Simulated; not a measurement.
# Zn2Cr4Rh8, r2SCAN: a self-consistent calculation at fixed positions

Program: an electronic-structure code (development build), plane waves with its own PAW datasets. The cell is a known structure type with other elements put in, at an estimated volume. It was generated, and needn't be a real material.

## Input

Lengths are in Å, energies in eV and positions fractional. Keys for the starting density, mixing and convergence are left out.

```yaml
crystal:
  lattice:
    - [0.0, 4.594118, 4.594118]
    - [4.594118, 0.0, 4.594118]
    - [4.594118, 4.594118, 0.0]
  atoms:
    - { symbol: Zn, position: [0.125, 0.125, 0.125] }
    - { symbol: Zn, position: [0.875, 0.875, 0.875] }
    - { symbol: Cr, position: [0.5, 0.5, 0.5] }
    - { symbol: Cr, position: [0.0, 0.5, 0.5] }
    - { symbol: Cr, position: [0.5, 0.5, 0.0] }
    - { symbol: Cr, position: [0.5, 0.0, 0.5] }
    - { symbol: Rh, position: [0.25958, 0.25958, 0.25958] }
    - { symbol: Rh, position: [0.27874, 0.74042, 0.74042] }
    - { symbol: Rh, position: [0.25958, 0.25958, 0.72126] }
    - { symbol: Rh, position: [0.74042, 0.27874, 0.74042] }
    - { symbol: Rh, position: [0.72126, 0.25958, 0.25958] }
    - { symbol: Rh, position: [0.74042, 0.74042, 0.74042] }
    - { symbol: Rh, position: [0.25958, 0.72126, 0.25958] }
    - { symbol: Rh, position: [0.74042, 0.74042, 0.27874] }
kpoints:
  mp_grid: { grid: [4, 4, 4], shift: [0.0, 0.0, 0.0] }
magnetization:
  spin_polarized: false
scf:
  occupations: { method: gaussian, width: 0.1694 }
  lower_state_search: "off"
hamiltonian:
  pseudopotentials: { kind: paw }
  xc: r2scan
basis:
  ecutwfc: 500
```

## Result

- Free energy: -71488.2107 eV per cell, -5106.3008 eV per atom (its zero depends on the PAW datasets)
- Energy extrapolated to zero smearing: -71488.1566 eV per cell
- Valence electrons: 216
- k-points at the start of the run: 8
- Spin: not polarised

Electrons near each atom are the smooth valence density's integral over a sphere (radii in Å: Zn 1.40, Cr 1.40, Rh 1.40). The spheres may overlap, only waves up to 11 Å⁻¹ are summed, and the values aren't ionic charges.

| Atom | Electrons |
|---|---|
| Zn 1 | 12.83 |
| Zn 2 | 12.83 |
| Cr 3 | 15.11 |
| Cr 4 | 15.11 |
| Cr 5 | 15.11 |
| Cr 6 | 15.11 |
| Rh 7 | 16.91 |
| Rh 8 | 16.91 |
| Rh 9 | 16.91 |
| Rh 10 | 16.91 |
| Rh 11 | 16.91 |
| Rh 12 | 16.91 |
| Rh 13 | 16.91 |
| Rh 14 | 16.91 |

Long-wave Fourier components of the smooth valence density, as its integral over the cell times exp(-iG·r), in electrons:

| h k l | d, Å | Re | Im |
|---|---|---|---|
| 0 0 1 | 5.305 | -19.8 | 0.00 |
| 0 1 0 | 5.305 | -19.8 | 0.00 |
| 1 0 0 | 5.305 | -19.8 | 0.00 |
| 1 1 1 | 5.305 | 19.8 | 0.00 |
| 1 2 1 | 3.248 | -18.9 | 0.00 |
| 2 1 1 | 3.248 | -18.9 | 0.00 |
| 0 1 -1 | 3.248 | 18.9 | 0.00 |
| 1 0 -1 | 3.248 | 18.9 | 0.00 |
| 1 1 2 | 3.248 | -18.9 | 0.00 |
| 1 -1 0 | 3.248 | 18.9 | 0.00 |
| 0 1 2 | 2.770 | -26.7 | 0.00 |
| 0 2 1 | 2.770 | -26.7 | 0.00 |
| 1 0 2 | 2.770 | -26.7 | 0.00 |
| 1 1 -1 | 2.770 | 26.7 | 0.00 |

This state isn't known to be the ground state.
